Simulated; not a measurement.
# Se4O8S2, PBE: a self-consistent calculation at fixed positions

Program: an electronic-structure code (development build), plane waves with its own PAW datasets. The cell is a known structure type with other elements put in, then strained and with its atoms displaced. It was generated, and needn't be a real material.

## Input

Lengths are in Å, energies in eV and positions fractional. Keys for the starting density, mixing and convergence are left out.

```yaml
crystal:
  lattice:
    - [-6.134318, -0.003393, -0.004478]
    - [3.071103, 0.00173, 5.415089]
    - [3.070849, 6.630528, 0.002281]
  atoms:
    - { symbol: Se, position: [0.445183, 0.858141, 0.280201] }
    - { symbol: Se, position: [0.804166, 0.600889, 0.251515] }
    - { symbol: Se, position: [0.533599, 0.118064, 0.726968] }
    - { symbol: Se, position: [0.220335, 0.384451, 0.761399] }
    - { symbol: O, position: [0.279053, 0.427659, 0.100349] }
    - { symbol: O, position: [0.147266, 0.40361, 0.387203] }
    - { symbol: O, position: [0.248355, 0.087877, 0.395398] }
    - { symbol: O, position: [0.852232, 0.094004, 0.122542] }
    - { symbol: O, position: [0.694691, 0.596333, 0.858634] }
    - { symbol: O, position: [0.886406, 0.596345, 0.629273] }
    - { symbol: O, position: [0.722731, 0.933645, 0.61434] }
    - { symbol: O, position: [0.173526, 0.930348, 0.863812] }
    - { symbol: S, position: [0.117817, 0.229221, 0.274478] }
    - { symbol: S, position: [0.880457, 0.726476, 0.742879] }
kpoints:
  mp_grid: { grid: [4, 4, 3], shift: [0.5, 0.0, 0.5] }
magnetization:
  spin_polarized: false
scf:
  occupations: { method: fermi_dirac, width: 0.0326 }
  lower_state_search: "off"
hamiltonian:
  pseudopotentials: { kind: paw }
  xc: pbe
basis:
  ecutwfc: 420
```

## Result

- Free energy: -28197.7802 eV per cell, -2014.1272 eV per atom (its zero depends on the PAW datasets)
- Energy extrapolated to zero smearing: -28197.7572 eV per cell
- Valence electrons: 124
- k-points at the start of the run: 24
- Spin: not polarised

Electrons near each atom are the smooth valence density's integral over a sphere (radii in Å: Se 1.40, O 0.95, S 1.32). The spheres may overlap, only waves up to 11 Å⁻¹ are summed, and the values aren't ionic charges.

| Atom | Electrons |
|---|---|
| Se 1 | 14.42 |
| Se 2 | 14.43 |
| Se 3 | 14.47 |
| Se 4 | 14.43 |
| O 5 | 5.47 |
| O 6 | 6.02 |
| O 7 | 5.99 |
| O 8 | 5.90 |
| O 9 | 5.81 |
| O 10 | 6.17 |
| O 11 | 5.47 |
| O 12 | 5.71 |
| S 13 | 10.06 |
| S 14 | 9.46 |

Long-wave Fourier components of the smooth valence density, as its integral over the cell times exp(-iG·r), in electrons:

| h k l | d, Å | Re | Im |
|---|---|---|---|
| 0 0 1 | 6.629 | -5.78 | 2.11 |
| 0 1 0 | 5.413 | -1.92 | -0.24 |
| 1 -1 -1 | 4.955 | -1.64 | -0.41 |
| 1 -1 0 | 4.952 | 3.77 | 0.14 |
| 1 0 -1 | 4.950 | 0.51 | 3.31 |
| 1 0 0 | 4.947 | -3.53 | -3.69 |
| 0 1 1 | 4.193 | 8.38 | 0.59 |
| 0 1 -1 | 4.193 | -17.5 | -2.04 |
| 1 -1 -2 | 3.406 | -2.11 | 1.02 |
| 1 0 -2 | 3.405 | -8.41 | -0.05 |
| 1 -1 1 | 3.403 | 13.4 | 2.91 |
| 1 0 1 | 3.401 | 2.47 | -3.39 |
| 0 0 2 | 3.314 | -47.5 | 3.29 |
| 2 -1 -1 | 3.067 | -2.48 | 6.42 |

This state isn't known to be the ground state.
